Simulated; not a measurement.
# Sb2O6Ba6B2, r2SCAN: a self-consistent calculation at fixed positions

Program: an electronic-structure code (development build), plane waves with its own PAW datasets. The cell is a known structure type with other elements put in, at an estimated volume. It was generated, and needn't be a real material.

## Input

Lengths are in Å, energies in eV and positions fractional. Keys for the starting density, mixing and convergence are left out.

```yaml
crystal:
  lattice:
    - [5.667602, 0.0, 0.0]
    - [-2.833801, 4.908289, 0.0]
    - [0.0, 0.0, 13.949602]
  atoms:
    - { symbol: Sb, position: [0.0, 0.0, 0.0] }
    - { symbol: Sb, position: [0.0, 0.0, 0.5] }
    - { symbol: O, position: [0.5225, 0.045, 0.25] }
    - { symbol: O, position: [0.4775, 0.5225, 0.75] }
    - { symbol: O, position: [0.955, 0.4775, 0.25] }
    - { symbol: O, position: [0.4775, 0.955, 0.75] }
    - { symbol: O, position: [0.5225, 0.4775, 0.25] }
    - { symbol: O, position: [0.045, 0.5225, 0.75] }
    - { symbol: Ba, position: [0.33333, 0.66667, 0.09945] }
    - { symbol: Ba, position: [0.66666, 0.33333, 0.59945] }
    - { symbol: Ba, position: [0.33333, 0.66667, 0.40055] }
    - { symbol: Ba, position: [0.66667, 0.33334, 0.90055] }
    - { symbol: B, position: [0.33333, 0.66667, 0.75] }
    - { symbol: B, position: [0.66666, 0.33333, 0.25] }
    - { symbol: Ba, position: [0.0, 0.0, 0.25] }
    - { symbol: Ba, position: [0.0, 0.0, 0.75] }
kpoints:
  mp_grid: { grid: [4, 4, 2], shift: [0.0, 0.0, 0.0] }
magnetization:
  spin_polarized: false
scf:
  occupations: { method: fermi_dirac }
  lower_state_search: "off"
hamiltonian:
  pseudopotentials: { kind: paw }
  xc: r2scan
basis:
  ecutwfc: 500
```

## Result

- Free energy: -52534.1729 eV per cell, -3283.3858 eV per atom (its zero depends on the PAW datasets)
- Energy extrapolated to zero smearing: -52534.1728 eV per cell
- Valence electrons: 132
- k-points at the start of the run: 8
- Spin: not polarised

Electrons near each atom are the smooth valence density's integral over a sphere (radii in Å: Sb 1.40, O 0.95, Ba 1.40, B 1.15). The spheres may overlap, only waves up to 11 Å⁻¹ are summed, and the values aren't ionic charges.

| Atom | Electrons |
|---|---|
| Sb 1 | 13.27 |
| Sb 2 | 13.27 |
| O 3 | 5.83 |
| O 4 | 5.83 |
| O 5 | 5.83 |
| O 6 | 5.83 |
| O 7 | 5.83 |
| O 8 | 5.83 |
| Ba 9 | 7.35 |
| Ba 10 | 7.35 |
| Ba 11 | 7.35 |
| Ba 12 | 7.35 |
| B 13 | 4.87 |
| B 14 | 4.87 |
| Ba 15 | 7.38 |
| Ba 16 | 7.38 |

Long-wave Fourier components of the smooth valence density, as its integral over the cell times exp(-iG·r), in electrons:

| h k l | d, Å | Re | Im |
|---|---|---|---|
| 0 0 2 | 6.975 | -18.5 | 0.00 |
| 0 1 0 | 4.908 | 11.4 | 0.00 |
| 1 0 0 | 4.908 | 11.4 | 0.00 |
| 1 -1 0 | 4.908 | 11.4 | 0.00 |
| 0 1 1 | 4.630 | 2.74 | 0.00 |
| 0 1 -1 | 4.630 | -2.74 | 0.00 |
| 1 0 1 | 4.630 | -2.74 | 0.00 |
| 1 0 -1 | 4.630 | 2.74 | 0.00 |
| 1 -1 1 | 4.630 | 2.74 | 0.00 |
| 1 -1 -1 | 4.630 | -2.74 | 0.00 |
| 0 1 2 | 4.014 | 20.9 | 0.00 |
| 0 1 -2 | 4.014 | 20.9 | 0.00 |
| 1 0 2 | 4.014 | 20.9 | 0.00 |
| 1 0 -2 | 4.014 | 20.9 | 0.00 |

This state isn't known to be the ground state.
